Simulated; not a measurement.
# As2Co2, HSE06: a self-consistent calculation at fixed positions

Program: an electronic-structure code (development build), plane waves with its own PAW datasets. The cell is a known structure type with other elements put in, at an estimated volume. It was generated, and needn't be a real material.

## Input

Lengths are in Å, energies in eV and positions fractional. Keys for the starting density, mixing and convergence are left out.

```yaml
crystal:
  lattice:
    - [4.0166, 0.0, 0.0]
    - [0.0, 4.0166, 0.0]
    - [0.0, 0.0, 3.867606]
  atoms:
    - { symbol: As, position: [0.5, 0.5, 0.0] }
    - { symbol: Co, position: [0.0, 0.5, 0.5] }
    - { symbol: Co, position: [0.5, 0.0, 0.5] }
    - { symbol: As, position: [0.0, 0.0, 0.0] }
kpoints:
  mp_grid: { grid: [3, 3, 4], shift: [0, 0, 0] }
magnetization:
  spin_polarized: false
scf:
  occupations: { method: fermi_dirac, width: 0.0129 }
hamiltonian:
  pseudopotentials: { kind: paw }
  xc: hse06
basis:
  ecutwfc: 420
```

## Result

The hybrid ran on the mesh above. Its free energy and density were then corrected to a 5×5×5 mesh, by adding the change that a PBE run showed between the two meshes.

- Free energy: -19958.9367 eV per cell, -4989.7342 eV per atom (its zero depends on the PAW datasets)
- Valence electrons: 64
- k-points at the start of the run: 9
- Spin: not polarised

Electrons near each atom are the smooth valence density's integral over a sphere (radii in Å: As 1.40, Co 1.39). The spheres may overlap, only waves up to 11 Å⁻¹ are summed, and the values aren't ionic charges.

| Atom | Electrons |
|---|---|
| As 1 | 13.87 |
| Co 2 | 16.36 |
| Co 3 | 16.36 |
| As 4 | 13.87 |

Long-wave Fourier components of the smooth valence density, as the integral over the cell of the density times exp(-iG·r), in electrons:

| h k l | d, Å | Re | Im |
|---|---|---|---|
| 0 0 1 | 3.868 | -5.19 | 0.00 |
| 1 1 0 | 2.840 | -5.33 | 0.00 |
| 1 -1 0 | 2.840 | -5.33 | 0.00 |
| 1 1 1 | 2.289 | 37.6 | 0.00 |
| 1 1 -1 | 2.289 | 37.6 | 0.00 |
| 1 -1 1 | 2.289 | 37.6 | 0.00 |
| 1 -1 -1 | 2.289 | 37.6 | 0.00 |
| 0 2 0 | 2.008 | 33.7 | 0.00 |
| 2 0 0 | 2.008 | 33.7 | 0.00 |
| 0 0 2 | 1.934 | 32.2 | 0.00 |
| 0 2 1 | 1.782 | -4.75 | 0.00 |
| 0 2 -1 | 1.782 | -4.75 | 0.00 |
| 2 0 1 | 1.782 | -4.75 | 0.00 |
| 2 0 -1 | 1.782 | -4.75 | 0.00 |

This state isn't known to be the ground state. Spin polarisation was switched off, and a magnetic state may lie much lower.
